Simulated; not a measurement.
# Zn2V4O8, PBE +U: a self-consistent calculation at fixed positions

Program: an electronic-structure code (development build), plane waves with its own PAW datasets. The cell matches entry 9009795 of the Crystallography Open Database, at 1.038 times its volume per atom.

## Input

Lengths are in Å, energies in eV and positions fractional. Keys for the starting density, mixing and convergence are left out.

```yaml
crystal:
  lattice:
    - [0.0, 4.2493718, 4.2493718]
    - [4.2493718, 0.0, 4.2493718]
    - [4.2493718, 4.2493718, 0.0]
  atoms:
    - { symbol: Zn, position: [0.0, 0.0, 0.0], spin: 0.0 }
    - { symbol: Zn, position: [0.25, 0.25, 0.25], spin: 0.0 }
    - { symbol: V, position: [0.625, 0.625, 0.625], spin: 2.0 }
    - { symbol: V, position: [0.125, 0.625, 0.625], spin: 2.0 }
    - { symbol: V, position: [0.625, 0.625, 0.125], spin: 2.0 }
    - { symbol: V, position: [0.625, 0.125, 0.625], spin: 2.0 }
    - { symbol: O, position: [0.389, 0.389, 0.389], spin: 0.0 }
    - { symbol: O, position: [0.417, 0.861, 0.861], spin: 0.0 }
    - { symbol: O, position: [0.389, 0.389, 0.833], spin: 0.0 }
    - { symbol: O, position: [0.861, 0.417, 0.861], spin: 0.0 }
    - { symbol: O, position: [0.833, 0.389, 0.389], spin: 0.0 }
    - { symbol: O, position: [0.861, 0.861, 0.861], spin: 0.0 }
    - { symbol: O, position: [0.389, 0.833, 0.389], spin: 0.0 }
    - { symbol: O, position: [0.861, 0.861, 0.417], spin: 0.0 }
kpoints:
  mp_grid: { grid: [4, 4, 4], shift: [0.0, 0.0, 0.0] }
magnetization:
  spin_polarized: true
scf:
  occupations: { method: tetrahedron }
  lower_state_search: full
hamiltonian:
  pseudopotentials: { kind: paw }
  xc: pbe
  hubbard:
    projectors: all-electron-ortho-atomic
    sites: [{ species: V, l: d, u_eff: 4.27 }]
basis:
  ecutwfc: 420
```

## Result

- Free energy: -22825.3187 eV per cell, -1630.3799 eV per atom (its zero depends on the PAW datasets)
- Valence electrons: 124
- k-points at the start of the run: 36 (the crystal's symmetry wasn't imposed)
- Spin: collinear
- Total spin moment of the cell: about 0.0 μB

Electrons near each atom are the smooth valence density's integral over a sphere (radii in Å: Zn 1.40, V 1.40, O 0.95). The spheres may overlap, only waves up to 11 Å⁻¹ are summed, and the values aren't ionic charges. The spin moments are the program's own, from other spheres that don't overlap.

| Atom | Electrons | Spin moment, μB |
|---|---|---|
| Zn 1 | 11.45 | 0.00 |
| Zn 2 | 11.45 | 0.00 |
| V 3 | 12.80 | -1.54 |
| V 4 | 12.81 | -1.54 |
| V 5 | 12.80 | 1.54 |
| V 6 | 12.80 | 1.54 |
| O 7 | 5.78 | 0.01 |
| O 8 | 5.78 | -0.02 |
| O 9 | 5.78 | 0.02 |
| O 10 | 5.78 | -0.01 |
| O 11 | 5.78 | -0.02 |
| O 12 | 5.78 | 0.01 |
| O 13 | 5.78 | -0.01 |
| O 14 | 5.78 | 0.02 |

Long-wave Fourier components of the smooth valence density, as its integral over the cell times exp(-iG·r), in electrons:

| h k l | d, Å | Re | Im |
|---|---|---|---|
| 0 0 1 | 4.907 | -8.84 | 8.84 |
| 0 1 0 | 4.907 | -8.85 | 8.85 |
| 1 0 0 | 4.907 | -8.84 | 8.84 |
| 1 1 1 | 4.907 | -8.85 | -8.85 |
| 0 1 -1 | 3.005 | 17.9 | 0.00 |
| 1 0 -1 | 3.005 | 18.0 | 0.00 |
| 1 1 2 | 3.005 | 17.9 | 0.00 |
| 1 -1 0 | 3.005 | 17.9 | 0.00 |
| 1 2 1 | 3.005 | 18.0 | 0.00 |
| 2 1 1 | 3.005 | 17.9 | 0.00 |
| 1 1 -1 | 2.562 | 17.0 | -17.0 |
| 1 2 0 | 2.562 | 17.0 | 17.0 |
| 2 1 0 | 2.562 | 17.0 | 17.0 |
| 2 2 1 | 2.562 | 17.0 | -17.0 |

This state isn't known to be the ground state.
